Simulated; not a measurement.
# Cs2NaScCl6, RPBE with spin-orbit coupling: a self-consistent calculation at fixed positions

Program: an electronic-structure code (development build), plane waves with its own PAW datasets. The cell is a known structure type with other elements put in, then strained and with its atoms displaced. It was generated, and needn't be a real material.

## Input

Lengths are in Å, energies in eV and positions fractional. Keys for the starting density, mixing and convergence are left out.

```yaml
crystal:
  lattice:
    - [-0.000424, 5.346241, 5.285869]
    - [5.287835, 0.003501, 5.281944]
    - [5.336408, 5.390889, -0.045072]
  atoms:
    - { symbol: Cs, position: [0.223405, 0.25212, 0.254974] }
    - { symbol: Cs, position: [0.73271, 0.753929, 0.768132] }
    - { symbol: Na, position: [0.48153, 0.506591, 0.520144] }
    - { symbol: Sc, position: [0.017977, 0.00785, 0.001474] }
    - { symbol: Cl, position: [0.236437, 0.7794, 0.751633] }
    - { symbol: Cl, position: [0.782309, 0.224104, 0.769031] }
    - { symbol: Cl, position: [0.747527, 0.239731, 0.230318] }
    - { symbol: Cl, position: [0.228814, 0.756003, 0.237115] }
    - { symbol: Cl, position: [0.765055, 0.752103, 0.276757] }
    - { symbol: Cl, position: [0.250923, 0.208673, 0.775124] }
kpoints:
  mp_grid: { grid: [3, 3, 3], shift: [0.0, 0.0, 0.5] }
magnetization:
  noncollinear: true
  spin_orbit: true
scf:
  occupations: { method: fermi_dirac, width: 0.0208 }
hamiltonian:
  pseudopotentials: { kind: paw_fr }
  xc: rpbe
basis:
  ecutwfc: 420
```

## Result

- Free energy: -21518.5463 eV per cell, -2151.8546 eV per atom (its zero depends on the PAW datasets)
- Energy extrapolated to zero smearing: -21518.5463 eV per cell
- Valence electrons: 80
- k-points at the start of the run: 14
- Spin: spinor wavefunctions, with every site's spin moment under 0.01 μB

Electrons near each atom are the smooth valence density's integral over a sphere (radii in Å: Cs 1.40, Na 1.40, Sc 1.40, Cl 1.28). The spheres may overlap, only waves up to 11 Å⁻¹ are summed, and the values aren't ionic charges.

| Atom | Electrons |
|---|---|
| Cs 1 | 6.70 |
| Cs 2 | 6.70 |
| Na 3 | 8.21 |
| Sc 4 | 9.63 |
| Cl 5 | 6.27 |
| Cl 6 | 6.26 |
| Cl 7 | 6.27 |
| Cl 8 | 6.28 |
| Cl 9 | 6.24 |
| Cl 10 | 6.31 |

Long-wave Fourier components of the smooth valence density, as its integral over the cell times exp(-iG·r), in electrons:

| h k l | d, Å | Re | Im |
|---|---|---|---|
| 0 0 1 | 6.206 | 3.70 | 0.88 |
| 1 0 0 | 6.137 | 4.48 | -1.86 |
| 1 1 1 | 6.136 | 6.15 | -1.14 |
| 0 1 0 | 6.131 | 5.53 | 0.15 |
| 1 0 1 | 5.367 | 16.0 | -2.55 |
| 0 1 1 | 5.312 | 15.9 | -0.65 |
| 1 1 0 | 5.306 | 16.0 | -2.92 |
| 1 1 2 | 3.792 | 13.8 | -5.98 |
| 0 1 -1 | 3.788 | 14.5 | -3.67 |
| 1 0 -1 | 3.771 | 13.5 | 1.63 |
| 2 1 1 | 3.759 | 14.1 | 2.33 |
| 1 -1 0 | 3.759 | 14.1 | 0.31 |
| 1 2 1 | 3.737 | 14.4 | -1.61 |
| 1 0 2 | 3.247 | -3.50 | 0.56 |

This state isn't known to be the ground state.
